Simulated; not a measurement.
# Lu2Cr2F8, r2SCAN: a self-consistent calculation at fixed positions

Program: an electronic-structure code (development build), plane waves with its own PAW datasets. The cell is a known structure type with other elements put in, at an estimated volume. It was generated, and needn't be a real material.

## Input

Lengths are in Å, energies in eV and positions fractional. Keys for the starting density, mixing and convergence are left out.

```yaml
crystal:
  lattice:
    - [-3.709419, 3.709419, 3.272861]
    - [3.709419, -3.709419, 3.272861]
    - [3.709419, 3.709419, -3.272861]
  atoms:
    - { symbol: Lu, position: [0.0, 0.0, 0.0] }
    - { symbol: Lu, position: [0.75, 0.25, 0.5] }
    - { symbol: Cr, position: [0.5, 0.5, 0.0] }
    - { symbol: Cr, position: [0.25, 0.75, 0.5] }
    - { symbol: F, position: [0.514, 0.332, 0.182] }
    - { symbol: F, position: [0.082, 0.4, 0.318] }
    - { symbol: F, position: [0.15, 0.332, 0.818] }
    - { symbol: F, position: [0.082, 0.764, 0.682] }
    - { symbol: F, position: [0.236, 0.918, 0.318] }
    - { symbol: F, position: [0.668, 0.486, 0.818] }
    - { symbol: F, position: [0.6, 0.918, 0.682] }
    - { symbol: F, position: [0.668, 0.85, 0.182] }
kpoints:
  mp_grid: { grid: [4, 4, 4], shift: [0.5, 0.5, 0.5] }
magnetization:
  spin_polarized: false
scf:
  occupations: { method: fermi_dirac }
  lower_state_search: "off"
hamiltonian:
  pseudopotentials: { kind: paw }
  xc: r2scan
basis:
  ecutwfc: 500
```

## Result

- Free energy: -42731.8028 eV per cell, -3560.9836 eV per atom (its zero depends on the PAW datasets)
- Energy extrapolated to zero smearing: -42731.6843 eV per cell
- Valence electrons: 134
- k-points at the start of the run: 11
- Spin: not polarised

Electrons near each atom are the smooth valence density's integral over a sphere (radii in Å: Lu 1.40, Cr 1.40, F 0.96). The spheres may overlap, only waves up to 11 Å⁻¹ are summed, and the values aren't ionic charges.

| Atom | Electrons |
|---|---|
| Lu 1 | 22.62 |
| Lu 2 | 22.62 |
| Cr 3 | 15.69 |
| Cr 4 | 15.69 |
| F 5 | 6.82 |
| F 6 | 6.82 |
| F 7 | 6.82 |
| F 8 | 6.82 |
| F 9 | 6.82 |
| F 10 | 6.82 |
| F 11 | 6.82 |
| F 12 | 6.82 |

Long-wave Fourier components of the smooth valence density, as its integral over the cell times exp(-iG·r), in electrons:

| h k l | d, Å | Re | Im |
|---|---|---|---|
| 0 1 0 | 4.908 | 6.82 | -6.82 |
| 0 1 -1 | 4.908 | 6.82 | 6.82 |
| 1 0 0 | 4.908 | 6.82 | 6.82 |
| 1 0 -1 | 4.908 | 6.82 | -6.82 |
| 1 -1 1 | 3.709 | 67.1 | 0.00 |
| 1 -1 -1 | 3.709 | 67.1 | 0.00 |
| 0 1 1 | 2.959 | -1.20 | -1.20 |
| 0 1 -2 | 2.959 | -1.20 | 1.20 |
| 1 0 1 | 2.959 | -1.20 | 1.20 |
| 1 0 -2 | 2.959 | -1.20 | -1.20 |
| 1 -2 0 | 2.959 | -1.20 | 1.20 |
| 1 -2 1 | 2.959 | -1.20 | -1.20 |
| 2 -1 0 | 2.959 | -1.20 | 1.20 |
| 2 -1 -1 | 2.959 | -1.20 | -1.20 |

This state isn't known to be the ground state.
